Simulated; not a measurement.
# As2Na2Rb2, a composed functional: a self-consistent calculation at fixed positions

Program: an electronic-structure code (development build), plane waves with its own PAW datasets. The cell is a known structure type with other elements put in, at an estimated volume. It was generated, and needn't be a real material.

## Input

Lengths are in Å, energies in eV and positions fractional. Keys for the starting density, mixing and convergence are left out.

```yaml
crystal:
  lattice:
    - [4.891306, 0.0, 0.0]
    - [0.0, 4.891306, 0.0]
    - [0.0, 0.0, 7.970567]
  atoms:
    - { symbol: As, position: [0.25, 0.25, 0.21] }
    - { symbol: As, position: [0.75, 0.75, 0.79] }
    - { symbol: Na, position: [0.75, 0.25, 0.0] }
    - { symbol: Na, position: [0.25, 0.75, 0.0] }
    - { symbol: Rb, position: [0.25, 0.25, 0.65] }
    - { symbol: Rb, position: [0.75, 0.75, 0.35] }
kpoints:
  mp_grid: { grid: [2, 2, 1], shift: [0, 0, 0] }
magnetization:
  spin_polarized: false
scf:
  occupations: { method: fermi_dirac, width: 0.0144 }
hamiltonian:
  pseudopotentials: { kind: paw }
  xc:
    exchange: pbe
    correlation: pbe
    exx: { coeff: 0.191, omega: 0.333 }
basis:
  ecutwfc: 420
```

## Result

The hybrid ran on the mesh above. Its free energy and density were then corrected to a 4×4×3 mesh, by adding the change that a PBE run showed between the two meshes.

- Free energy: -19226.4967 eV per cell, -3204.4161 eV per atom (its zero depends on the PAW datasets)
- Valence electrons: 66
- k-points at the start of the run: 3
- Spin: not polarised

Electrons near each atom are the smooth valence density's integral over a sphere (radii in Å: As 1.40, Na 1.40, Rb 1.40). The spheres may overlap, only waves up to 11 Å⁻¹ are summed, and the values aren't ionic charges.

| Atom | Electrons |
|---|---|
| As 1 | 13.85 |
| As 2 | 13.85 |
| Na 3 | 8.34 |
| Na 4 | 8.34 |
| Rb 5 | 7.48 |
| Rb 6 | 7.48 |

Long-wave Fourier components of the smooth valence density, as its integral over the cell times exp(-iG·r), in electrons:

| h k l | d, Å | Re | Im |
|---|---|---|---|
| 0 0 1 | 7.971 | 14.8 | 0.00 |
| 0 1 1 | 4.169 | -14.1 | 0.00 |
| 0 1 -1 | 4.169 | 14.1 | 0.00 |
| 1 0 1 | 4.169 | -14.1 | 0.00 |
| 1 0 -1 | 4.169 | 14.1 | 0.00 |
| 0 0 2 | 3.985 | -9.60 | 0.00 |
| 1 1 0 | 3.459 | -17.7 | 0.00 |
| 1 -1 0 | 3.459 | 17.7 | 0.00 |
| 1 1 1 | 3.173 | 13.7 | 0.00 |
| 1 1 -1 | 3.173 | 13.7 | 0.00 |
| 1 -1 1 | 3.173 | -13.7 | 0.00 |
| 1 -1 -1 | 3.173 | -13.7 | 0.00 |
| 0 1 2 | 3.090 | -18.1 | 0.00 |
| 0 1 -2 | 3.090 | 18.1 | 0.00 |

This state isn't known to be the ground state.
